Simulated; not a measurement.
# Ir2Tb4In6, PBE: a self-consistent calculation at fixed positions

Program: an electronic-structure code (development build), plane waves with its own PAW datasets. The cell is a known structure type with other elements put in, then strained and with its atoms displaced. It was generated, and needn't be a real material.

## Input

Lengths are in Å, energies in eV and positions fractional. Keys for the starting density, mixing and convergence are left out.

```yaml
crystal:
  lattice:
    - [5.713654, -0.00538, 0.0066]
    - [-2.861486, 4.950654, -0.017527]
    - [0.010102, -0.025144, 8.759282]
  atoms:
    - { symbol: Ir, position: [0.998181, 0.99839, 0.98684] }
    - { symbol: Ir, position: [0.987509, 0.027933, 0.500831] }
    - { symbol: Tb, position: [0.668119, 0.303453, 0.533187] }
    - { symbol: Tb, position: [0.255877, 0.636374, 0.054499] }
    - { symbol: Tb, position: [0.640316, 0.274257, 0.952828] }
    - { symbol: Tb, position: [0.317126, 0.668211, 0.464236] }
    - { symbol: In, position: [0.325972, 0.165332, 0.248492] }
    - { symbol: In, position: [0.192863, 0.316716, 0.736526] }
    - { symbol: In, position: [0.873947, 0.145184, 0.231568] }
    - { symbol: In, position: [0.654757, 0.758493, 0.743303] }
    - { symbol: In, position: [0.805056, 0.697871, 0.253547] }
    - { symbol: In, position: [0.132766, 0.84851, 0.7673] }
kpoints:
  mp_grid: { grid: [4, 4, 2], shift: [0.5, 0.0, 0.5] }
magnetization:
  spin_polarized: false
scf:
  occupations: { method: fermi_dirac }
  lower_state_search: "off"
hamiltonian:
  pseudopotentials: { kind: paw }
  xc: pbe
basis:
  ecutwfc: 420
```

## Result

- Free energy: -97213.2567 eV per cell, -8101.1047 eV per atom (its zero depends on the PAW datasets)
- Energy extrapolated to zero smearing: -97211.6570 eV per cell
- Valence electrons: 188
- k-points at the start of the run: 16
- Spin: not polarised

Electrons near each atom are the smooth valence density's integral over a sphere (radii in Å: Ir 1.40, Tb 1.40, In 1.40). The spheres may overlap, only waves up to 11 Å⁻¹ are summed, and the values aren't ionic charges.

| Atom | Electrons |
|---|---|
| Ir 1 | 16.24 |
| Ir 2 | 16.11 |
| Tb 3 | 16.98 |
| Tb 4 | 16.98 |
| Tb 5 | 16.97 |
| Tb 6 | 16.98 |
| In 7 | 11.84 |
| In 8 | 11.97 |
| In 9 | 12.09 |
| In 10 | 11.87 |
| In 11 | 11.88 |
| In 12 | 12.07 |

Long-wave Fourier components of the smooth valence density, as its integral over the cell times exp(-iG·r), in electrons:

| h k l | d, Å | Re | Im |
|---|---|---|---|
| 0 0 1 | 8.759 | -0.01 | 0.31 |
| 1 -1 0 | 4.952 | 12.3 | 1.85 |
| 0 1 0 | 4.948 | 13.2 | -5.02 |
| 1 0 0 | 4.944 | 14.4 | -3.81 |
| 0 0 2 | 4.380 | 18.2 | -1.01 |
| 1 -1 1 | 4.320 | 0.75 | -2.82 |
| 0 1 -1 | 4.319 | 4.57 | 1.38 |
| 1 0 -1 | 4.307 | 2.87 | -0.41 |
| 1 0 1 | 4.304 | 6.74 | -5.84 |
| 1 -1 -1 | 4.302 | -5.81 | -8.66 |
| 0 1 1 | 4.298 | 0.40 | -1.11 |
| 0 1 -2 | 3.289 | -3.14 | -12.5 |
| 1 -1 2 | 3.289 | -19.4 | 4.98 |
| 1 0 -2 | 3.280 | -1.16 | 1.84 |

This state isn't known to be the ground state.
